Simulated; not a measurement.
# Ta3O5FCa, r2SCAN: a self-consistent calculation at fixed positions

Program: an electronic-structure code (development build), plane waves with its own PAW datasets. The cell is a crystal's, with a point defect. It was generated, and needn't be a real material.

## Input

Lengths are in Å, energies in eV and positions fractional. Keys for the starting density, mixing and convergence are left out.

```yaml
crystal:
  lattice:
    - [4.099704, 0.012508, -0.015114]
    - [0.012508, 4.073045, -0.001991]
    - [-0.030472, -0.004014, 8.173792]
  atoms:
    - { symbol: Ta, position: [0.526474, 0.001976, 0.010865] }
    - { symbol: Ta, position: [0.983693, 0.530436, 0.010416] }
    - { symbol: O, position: [0.032274, 0.999342, 0.002314] }
    - { symbol: Ta, position: [0.509714, 0.50173, 0.230054] }
    - { symbol: F, position: [0.497181, 0.523635, 0.502581] }
    - { symbol: O, position: [0.012975, 0.503406, 0.250964] }
    - { symbol: O, position: [0.477463, 0.985788, 0.236391] }
    - { symbol: O, position: [0.964863, 0.50965, 0.735101] }
    - { symbol: O, position: [0.544197, 0.981086, 0.754903] }
    - { symbol: Ca, position: [0.994507, 0.987146, 0.497652] }
kpoints:
  mp_grid: { grid: [5, 5, 3], shift: [0.0, 0.5, 0.5] }
magnetization:
  spin_polarized: false
scf:
  occupations: { method: fermi_dirac }
  lower_state_search: "off"
hamiltonian:
  pseudopotentials: { kind: paw }
  xc: r2scan
basis:
  ecutwfc: 500
```

## Result

- Free energy: -35311.6519 eV per cell, -3531.1652 eV per atom (its zero depends on the PAW datasets)
- Energy extrapolated to zero smearing: -35311.5790 eV per cell
- Valence electrons: 86
- k-points at the start of the run: 38
- Spin: not polarised

Electrons near each atom are the smooth valence density's integral over a sphere (radii in Å: Ta 1.40, O 0.95, F 0.96, Ca 1.40). The spheres may overlap, only waves up to 11 Å⁻¹ are summed, and the values aren't ionic charges.

| Atom | Electrons |
|---|---|
| Ta 1 | 12.05 |
| Ta 2 | 11.83 |
| O 3 | 5.96 |
| Ta 4 | 11.87 |
| F 5 | 6.69 |
| O 6 | 5.88 |
| O 7 | 5.96 |
| O 8 | 5.42 |
| O 9 | 5.46 |
| Ca 10 | 8.15 |

Long-wave Fourier components of the smooth valence density, as its integral over the cell times exp(-iG·r), in electrons:

| h k l | d, Å | Re | Im |
|---|---|---|---|
| 0 0 1 | 8.174 | 14.9 | -12.9 |
| 1 0 0 | 4.100 | -3.14 | 3.40 |
| 0 0 2 | 4.087 | 6.40 | -6.61 |
| 0 1 0 | 4.073 | -3.08 | 4.69 |
| 1 0 -1 | 3.675 | 5.08 | -6.69 |
| 1 0 1 | 3.654 | -0.72 | 8.73 |
| 0 1 -1 | 3.647 | 4.64 | -7.62 |
| 0 1 1 | 3.644 | 4.35 | 7.78 |
| 1 0 -2 | 2.905 | 9.70 | -2.34 |
| 1 1 0 | 2.898 | -8.17 | -0.30 |
| 0 1 -2 | 2.886 | 10.1 | -1.15 |
| 1 0 2 | 2.884 | 10.4 | 1.22 |
| 0 1 2 | 2.884 | 10.6 | 3.35 |
| 1 -1 0 | 2.881 | -7.67 | -0.92 |

This state isn't known to be the ground state.
